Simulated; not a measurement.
# PrAu2Si2, r2SCAN: a self-consistent calculation at fixed positions

Program: an electronic-structure code (development build), plane waves with its own PAW datasets. The cell is a known structure type with other elements put in, then strained and with its atoms displaced. It was generated, and needn't be a real material.

## Input

Lengths are in Å, energies in eV and positions fractional. Keys for the starting density, mixing and convergence are left out.

```yaml
crystal:
  lattice:
    - [-0.00596, 4.252364, 0.011977]
    - [4.256546, -0.00596, -0.011259]
    - [2.138795, 2.10884, -5.072428]
  atoms:
    - { symbol: Pr, position: [0.987267, 0.958729, 0.978172] }
    - { symbol: Au, position: [0.696664, 0.266821, 0.526775] }
    - { symbol: Au, position: [0.234411, 0.746018, 0.475876] }
    - { symbol: Si, position: [0.346988, 0.291597, 0.357551] }
    - { symbol: Si, position: [0.667201, 0.639606, 0.655013] }
kpoints:
  mp_grid: { grid: [5, 5, 4], shift: [0.5, 0.0, 0.5] }
magnetization:
  spin_polarized: false
scf:
  occupations: { method: fermi_dirac }
  lower_state_search: standard
hamiltonian:
  pseudopotentials: { kind: paw }
  xc: r2scan
basis:
  ecutwfc: 500
```

## Result

- Free energy: -34549.5553 eV per cell, -6909.9111 eV per atom (its zero depends on the PAW datasets)
- Energy extrapolated to zero smearing: -34549.3858 eV per cell
- Valence electrons: 59
- k-points at the start of the run: 50
- Spin: not polarised

Electrons near each atom are the smooth valence density's integral over a sphere (radii in Å: Pr 1.40, Au 1.40, Si 1.40). The spheres may overlap, only waves up to 11 Å⁻¹ are summed, and the values aren't ionic charges.

| Atom | Electrons |
|---|---|
| Pr 1 | 10.40 |
| Au 2 | 18.80 |
| Au 3 | 18.65 |
| Si 4 | 4.74 |
| Si 5 | 4.82 |

Long-wave Fourier components of the smooth valence density, as its integral over the cell times exp(-iG·r), in electrons:

| h k l | d, Å | Re | Im |
|---|---|---|---|
| 0 0 1 | 5.073 | -25.0 | 1.67 |
| 0 1 1 | 3.933 | 11.7 | 2.37 |
| 1 0 0 | 3.930 | 2.23 | -0.04 |
| 0 1 0 | 3.918 | 3.78 | 1.67 |
| 1 0 1 | 3.914 | 4.87 | 1.56 |
| 1 -1 0 | 3.013 | -14.7 | -7.59 |
| 1 1 1 | 3.004 | -15.9 | -1.05 |
| 0 1 2 | 2.655 | -2.53 | 2.97 |
| 1 0 -1 | 2.654 | 11.5 | 1.01 |
| 0 1 -1 | 2.641 | 3.84 | 0.98 |
| 1 0 2 | 2.640 | 9.54 | 2.21 |
| 1 -1 -1 | 2.599 | 21.9 | 3.90 |
| 1 1 0 | 2.585 | 23.3 | 4.84 |
| 1 1 2 | 2.585 | 21.9 | 5.52 |

This state isn't known to be the ground state.
